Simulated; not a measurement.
# H4O4Pb4Br4, PBE: a self-consistent calculation at fixed positions

Program: an electronic-structure code (development build), plane waves with its own PAW datasets. The cell is disordered. It was generated, and needn't be a real material.

## Input

Lengths are in Å, energies in eV and positions fractional. Keys for the starting density, mixing and convergence are left out.

```yaml
crystal:
  lattice:
    - [6.428733, 1.030385, -1.327058]
    - [-0.475932, 7.833337, -0.608144]
    - [-0.608544, 0.93166, 6.117816]
  atoms:
    - { symbol: H, position: [0.982319, 0.094229, 0.291004] }
    - { symbol: H, position: [0.593444, 0.732175, 0.125513] }
    - { symbol: H, position: [0.597322, 0.959022, 0.867152] }
    - { symbol: H, position: [0.824803, 0.093962, 0.732746] }
    - { symbol: O, position: [0.439326, 0.766002, 0.813056] }
    - { symbol: O, position: [0.060592, 0.201563, 0.872036] }
    - { symbol: O, position: [0.240763, 0.010706, 0.740063] }
    - { symbol: O, position: [0.193264, 0.221263, 0.227602] }
    - { symbol: Pb, position: [0.436059, 0.902255, 0.381409] }
    - { symbol: Pb, position: [0.763553, 0.525484, 0.517456] }
    - { symbol: Pb, position: [0.464318, 0.254715, 0.644339] }
    - { symbol: Pb, position: [0.218896, 0.511208, 0.926725] }
    - { symbol: Br, position: [0.177414, 0.595401, 0.398556] }
    - { symbol: Br, position: [0.927905, 0.880988, 0.536658] }
    - { symbol: Br, position: [0.648814, 0.253749, 0.169586] }
    - { symbol: Br, position: [0.992861, 0.889801, 0.034705] }
kpoints:
  mp_grid: { grid: [3, 3, 3], shift: [0.0, 0.0, 0.5] }
magnetization:
  spin_polarized: false
scf:
  occupations: { method: fermi_dirac, width: 0.0965 }
  lower_state_search: "off"
hamiltonian:
  pseudopotentials: { kind: paw }
  xc: pbe
basis:
  ecutwfc: 420
```

## Result

- Free energy: -61074.2282 eV per cell, -3817.1393 eV per atom (its zero depends on the PAW datasets)
- Energy extrapolated to zero smearing: -61074.1224 eV per cell
- Valence electrons: 112
- k-points at the start of the run: 14
- Spin: not polarised

Electrons near each atom are the smooth valence density's integral over a sphere (radii in Å: H 0.66, O 0.95, Pb 1.40, Br 1.40). The spheres may overlap, only waves up to 11 Å⁻¹ are summed, and the values aren't ionic charges.

| Atom | Electrons |
|---|---|
| H 1 | 0.39 |
| H 2 | 0.47 |
| H 3 | 0.41 |
| H 4 | 0.44 |
| O 5 | 5.28 |
| O 6 | 5.22 |
| O 7 | 5.23 |
| O 8 | 5.30 |
| Pb 9 | 11.77 |
| Pb 10 | 11.80 |
| Pb 11 | 11.83 |
| Pb 12 | 11.75 |
| Br 13 | 6.06 |
| Br 14 | 6.00 |
| Br 15 | 5.99 |
| Br 16 | 5.96 |

Long-wave Fourier components of the smooth valence density, as its integral over the cell times exp(-iG·r), in electrons:

| h k l | d, Å | Re | Im |
|---|---|---|---|
| 0 1 0 | 7.772 | 0.67 | -2.71 |
| 1 0 0 | 6.340 | -6.87 | -18.1 |
| 0 0 1 | 5.952 | -10.9 | 8.69 |
| 1 1 0 | 5.283 | -4.55 | -1.24 |
| 1 0 -1 | 5.110 | 6.62 | -11.5 |
| 0 1 1 | 5.008 | 3.07 | -7.87 |
| 1 -1 0 | 4.611 | -1.51 | -5.92 |
| 0 1 -1 | 4.486 | -3.59 | -2.48 |
| 1 1 -1 | 4.296 | 10.4 | 6.49 |
| 1 -1 -1 | 4.243 | 2.20 | 16.3 |
| 0 2 0 | 3.886 | 1.58 | 4.15 |
| 1 0 1 | 3.837 | 16.3 | -14.3 |
| 1 1 1 | 3.677 | 5.02 | 10.7 |
| 1 2 0 | 3.538 | 8.94 | -8.73 |

This state isn't known to be the ground state.
